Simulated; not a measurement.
# CdC4H6O2, r2SCAN: a self-consistent calculation at fixed positions

Program: an electronic-structure code (development build), plane waves with its own PAW datasets. The system is an isolated atom, molecule or cluster in a periodic box.

## Input

Lengths are in Å, energies in eV and positions fractional. Keys for the starting density, mixing and convergence are left out.

```yaml
crystal:
  lattice:
    - [14.233657, 0.0, 0.0]
    - [0.0, 14.201806, 0.0]
    - [0.0, 0.0, 14.553629]
  atoms:
    - { symbol: Cd, position: [0.524914628, 0.482311646, 0.476175974] }
    - { symbol: C, position: [0.402381592, 0.397859122, 0.487274099] }
    - { symbol: H, position: [0.392622184, 0.373475063, 0.556288743] }
    - { symbol: H, position: [0.338989942, 0.445901917, 0.472279677] }
    - { symbol: H, position: [0.406100904, 0.339750202, 0.439589543] }
    - { symbol: C, position: [0.489034225, 0.619867626, 0.437728248] }
    - { symbol: H, position: [0.44454625, 0.648813358, 0.493980679] }
    - { symbol: H, position: [0.555030471, 0.660249798, 0.431763505] }
    - { symbol: H, position: [0.457496886, 0.617140776, 0.372343644] }
    - { symbol: C, position: [0.607408784, 0.424270053, 0.381877884] }
    - { symbol: O, position: [0.661010058, 0.392036256, 0.33153699] }
    - { symbol: C, position: [0.58784568, 0.479411544, 0.59928572] }
    - { symbol: O, position: [0.625990642, 0.482874259, 0.66846301] }
kpoints:
  mp_grid: { grid: [1, 1, 1], shift: [0.0, 0.0, 0.0] }
magnetization:
  spin_polarized: false
scf:
  occupations: { method: fermi_dirac }
  lower_state_search: "off"
hamiltonian:
  pseudopotentials: { kind: paw }
  xc: r2scan
basis:
  ecutwfc: 500
```

## Result

- Free energy: -10501.9665 eV per cell, -807.8436 eV per atom (its zero depends on the PAW datasets)
- Energy extrapolated to zero smearing: -10501.9665 eV per cell
- Valence electrons: 54
- k-points at the start of the run: 1
- Spin: not polarised

Electrons near each atom are the smooth valence density's integral over a sphere (radii in Å: Cd 1.40, C 1.06, H 0.66, O 0.95). The spheres may overlap, only waves up to 11 Å⁻¹ are summed, and the values aren't ionic charges.

| Atom | Electrons |
|---|---|
| Cd 1 | 19.49 |
| C 2 | 4.37 |
| H 3 | 0.90 |
| H 4 | 0.80 |
| H 5 | 0.89 |
| C 6 | 4.42 |
| H 7 | 0.84 |
| H 8 | 0.86 |
| H 9 | 0.92 |
| C 10 | 4.80 |
| O 11 | 5.97 |
| C 12 | 4.83 |
| O 13 | 5.98 |

Long-wave Fourier components of the smooth valence density, as its integral over the cell times exp(-iG·r), in electrons:

| h k l | d, Å | Re | Im |
|---|---|---|---|
| 0 0 1 | 14.554 | -44.1 | -6.47 |
| 1 0 0 | 14.234 | -44.9 | 11.8 |
| 0 1 0 | 14.202 | -47.1 | -8.00 |
| 1 0 1 | 10.176 | 39.1 | -1.06 |
| 1 0 -1 | 10.176 | 37.0 | -11.1 |
| 0 1 1 | 10.164 | 36.3 | 9.47 |
| 0 1 -1 | 10.164 | 40.9 | 1.44 |
| 1 1 0 | 10.053 | 42.5 | -6.52 |
| 1 -1 0 | 10.053 | 36.5 | -15.9 |
| 1 1 1 | 8.272 | -33.8 | -3.22 |
| 1 1 -1 | 8.272 | -35.0 | 8.91 |
| 1 -1 1 | 8.272 | -33.4 | 9.11 |
| 1 -1 -1 | 8.272 | -31.9 | 9.98 |
| 0 0 2 | 7.277 | 23.3 | 11.0 |

This state isn't known to be the ground state.
